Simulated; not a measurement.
# Pt3Lu, PBEsol: a self-consistent calculation at fixed positions

Program: an electronic-structure code (development build), plane waves with its own PAW datasets. The cell is strained, with displaced atoms. It was generated, and needn't be a real material.

## Input

Lengths are in Å, energies in eV and positions fractional. Keys for the starting density, mixing and convergence are left out.

```yaml
crystal:
  lattice:
    - [4.0605, -0.029577, -0.060206]
    - [-0.029577, 4.191778, 0.17391]
    - [-0.060206, 0.17391, 4.123654]
  atoms:
    - { symbol: Pt, position: [0.006198, 0.461358, 0.478182] }
    - { symbol: Pt, position: [0.528488, 0.038949, 0.457216] }
    - { symbol: Pt, position: [0.518476, 0.518293, 0.998126] }
    - { symbol: Lu, position: [0.99507, 0.001653, 0.940486] }
kpoints:
  mp_grid: { grid: [5, 4, 5], shift: [0.0, 0.5, 0.5] }
magnetization:
  spin_polarized: false
scf:
  occupations: { method: gaussian, width: 0.2044 }
  lower_state_search: "off"
hamiltonian:
  pseudopotentials: { kind: paw }
  xc: pbesol
basis:
  ecutwfc: 420
```

## Result

- Free energy: -51766.2367 eV per cell, -12941.5592 eV per atom (its zero depends on the PAW datasets)
- Energy extrapolated to zero smearing: -51766.2060 eV per cell
- Valence electrons: 79
- k-points at the start of the run: 50
- Spin: not polarised

Electrons near each atom are the smooth valence density's integral over a sphere (radii in Å: Pt 1.40, Lu 1.40). The spheres may overlap, only waves up to 11 Å⁻¹ are summed, and the values aren't ionic charges.

| Atom | Electrons |
|---|---|
| Pt 1 | 17.04 |
| Pt 2 | 17.05 |
| Pt 3 | 16.99 |
| Lu 4 | 23.15 |

Long-wave Fourier components of the smooth valence density, as its integral over the cell times exp(-iG·r), in electrons:

| h k l | d, Å | Re | Im |
|---|---|---|---|
| 0 1 0 | 4.181 | 6.50 | -5.26 |
| 0 0 1 | 4.112 | 5.64 | 2.04 |
| 1 0 0 | 4.059 | 6.68 | 4.09 |
| 0 1 1 | 3.062 | 4.50 | 11.2 |
| 1 0 -1 | 2.931 | 4.57 | -7.10 |
| 1 -1 0 | 2.930 | 6.79 | 3.00 |
| 1 1 0 | 2.894 | 7.21 | 0.12 |
| 1 0 1 | 2.848 | 5.06 | 7.57 |
| 0 1 -1 | 2.817 | 6.45 | 1.19 |
| 1 -1 -1 | 2.481 | 39.7 | -10.4 |
| 1 1 1 | 2.409 | 38.2 | 5.37 |
| 1 1 -1 | 2.326 | 35.5 | -11.5 |
| 1 -1 1 | 2.302 | 36.3 | 7.26 |
| 0 2 0 | 2.090 | 31.8 | -1.88 |

This state isn't known to be the ground state.
